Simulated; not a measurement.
# Bi2V2N8, a composed functional: a self-consistent calculation at fixed positions

Program: an electronic-structure code (development build), plane waves with its own PAW datasets. The cell is a known structure type with other elements put in, at an estimated volume. It was generated, and needn't be a real material.

## Input

Lengths are in Å, energies in eV and positions fractional. Keys for the starting density, mixing and convergence are left out.

```yaml
crystal:
  lattice:
    - [0.0, 5.23850043, 0.0]
    - [5.23850043, 0.0, 0.0]
    - [2.61925072, 2.61925072, -5.96498966]
  atoms:
    - { symbol: Bi, position: [0.875, 0.625, 0.75] }
    - { symbol: Bi, position: [0.125, 0.375, 0.25] }
    - { symbol: V, position: [0.375, 0.125, 0.75] }
    - { symbol: V, position: [0.625, 0.875, 0.25] }
    - { symbol: "N", position: [0.7019, 0.3409, 0.5932] }
    - { symbol: "N", position: [0.8409, 0.7049, 0.0932] }
    - { symbol: "N", position: [0.2049, 0.0659, 0.5932] }
    - { symbol: "N", position: [0.5659, 0.2019, 0.0932] }
    - { symbol: "N", position: [0.2981, 0.6591, 0.4068] }
    - { symbol: "N", position: [0.1591, 0.2951, 0.9068] }
    - { symbol: "N", position: [0.7951, 0.9341, 0.4068] }
    - { symbol: "N", position: [0.4341, 0.7981, 0.9068] }
kpoints:
  mp_grid: { grid: [4, 4, 3], shift: [0.5, 0.5, 0.5] }
magnetization:
  spin_polarized: false
scf:
  occupations: { method: gaussian, width: 0.2947 }
  lower_state_search: "off"
hamiltonian:
  pseudopotentials: { kind: paw }
  xc: { exchange: r2scan, correlation: pbesol }
basis:
  ecutwfc: 500
```

## Result

- Free energy: -33768.8595 eV per cell, -2814.0716 eV per atom (its zero depends on the PAW datasets)
- Energy extrapolated to zero smearing: -33768.6662 eV per cell
- Valence electrons: 96
- k-points at the start of the run: 24
- Spin: not polarised

Electrons near each atom are the smooth valence density's integral over a sphere (radii in Å: Bi 1.40, V 1.40, N 1.02). The spheres may overlap, only waves up to 11 Å⁻¹ are summed, and the values aren't ionic charges.

| Atom | Electrons |
|---|---|
| Bi 1 | 12.47 |
| Bi 2 | 12.47 |
| V 3 | 14.30 |
| V 4 | 14.30 |
| N 5 | 4.73 |
| N 6 | 4.73 |
| N 7 | 4.73 |
| N 8 | 4.73 |
| N 9 | 4.73 |
| N 10 | 4.73 |
| N 11 | 4.73 |
| N 12 | 4.73 |

Long-wave Fourier components of the smooth valence density, as its integral over the cell times exp(-iG·r), in electrons:

| h k l | d, Å | Re | Im |
|---|---|---|---|
| 0 1 0 | 4.796 | 2.60 | 0.00 |
| 1 0 0 | 4.796 | -2.60 | 0.00 |
| 0 1 1 | 4.796 | 2.60 | 0.00 |
| 1 0 1 | 4.796 | 2.60 | 0.00 |
| 0 1 -1 | 3.167 | -7.47 | 0.00 |
| 1 0 -1 | 3.167 | -7.47 | 0.00 |
| 0 1 2 | 3.167 | -7.47 | 0.00 |
| 1 0 2 | 3.167 | 7.47 | 0.00 |
| 1 1 0 | 3.147 | -33.5 | 0.00 |
| 1 1 2 | 3.147 | 33.5 | 0.00 |
| 1 -1 1 | 3.147 | 33.5 | 0.00 |
| 1 -1 -1 | 3.147 | -33.5 | 0.00 |
| 0 0 2 | 2.982 | -21.4 | 0.00 |
| 0 2 1 | 2.619 | 14.6 | 0.00 |

This state isn't known to be the ground state.
